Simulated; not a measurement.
# LuSi2Ru2, a composed functional: a self-consistent calculation at fixed positions

Program: an electronic-structure code (development build), plane waves with its own PAW datasets. The cell is strained, with displaced atoms. It was generated, and needn't be a real material.

## Input

Lengths are in Å, energies in eV and positions fractional. Keys for the starting density, mixing and convergence are left out.

```yaml
crystal:
  lattice:
    - [-0.00221, 4.217204, -0.000301]
    - [4.220266, -0.00221, 0.002349]
    - [2.106353, 2.107839, -4.801469]
  atoms:
    - { symbol: Lu, position: [0.009775, 0.979124, 0.988225] }
    - { symbol: Si, position: [0.384632, 0.372376, 0.250148] }
    - { symbol: Si, position: [0.633823, 0.607447, 0.776888] }
    - { symbol: Ru, position: [0.784064, 0.289069, 0.493406] }
    - { symbol: Ru, position: [0.223313, 0.742106, 0.520264] }
kpoints:
  mp_grid: { grid: [3, 3, 3], shift: [0, 0, 0] }
magnetization:
  spin_polarized: false
scf:
  occupations: { method: cold, width: 0.1637 }
hamiltonian:
  pseudopotentials: { kind: paw }
  xc:
    exchange: pbe
    correlation: pbe
    exx: { coeff: 0.177, omega: 0.271 }
basis:
  ecutwfc: 420
```

## Result

The hybrid ran on the mesh above. Its free energy and density were then corrected to a 5×5×4 mesh, by adding the change that a PBE run showed between the two meshes.

- Free energy: -27768.1001 eV per cell, -5553.6200 eV per atom (its zero depends on the PAW datasets)
- Valence electrons: 65
- k-points at the start of the run: 14
- Spin: not polarised

Electrons near each atom are the smooth valence density's integral over a sphere (radii in Å: Lu 1.40, Si 1.40, Ru 1.40). The spheres may overlap, only waves up to 11 Å⁻¹ are summed, and the values aren't ionic charges.

| Atom | Electrons |
|---|---|
| Lu 1 | 22.75 |
| Si 2 | 3.89 |
| Si 3 | 3.90 |
| Ru 4 | 15.36 |
| Ru 5 | 15.35 |

Long-wave Fourier components of the smooth valence density, as its integral over the cell times exp(-iG·r), in electrons:

| h k l | d, Å | Re | Im |
|---|---|---|---|
| 0 0 1 | 4.803 | -4.64 | 2.65 |
| 0 1 0 | 3.865 | 13.0 | 2.73 |
| 0 1 1 | 3.862 | 17.7 | 3.83 |
| 1 0 1 | 3.862 | 14.1 | 0.82 |
| 1 0 0 | 3.861 | 21.2 | -1.14 |
| 1 -1 0 | 2.985 | -0.34 | -5.03 |
| 1 1 1 | 2.982 | 0.66 | 5.36 |
| 0 1 -1 | 2.552 | 19.9 | 0.78 |
| 1 0 2 | 2.550 | 16.4 | 1.15 |
| 1 0 -1 | 2.550 | 11.6 | -2.17 |
| 0 1 2 | 2.549 | 15.9 | 4.11 |
| 1 -1 1 | 2.536 | 31.6 | -1.33 |
| 1 -1 -1 | 2.534 | 30.7 | -2.13 |
| 1 1 0 | 2.534 | 30.4 | -0.76 |

This state isn't known to be the ground state.
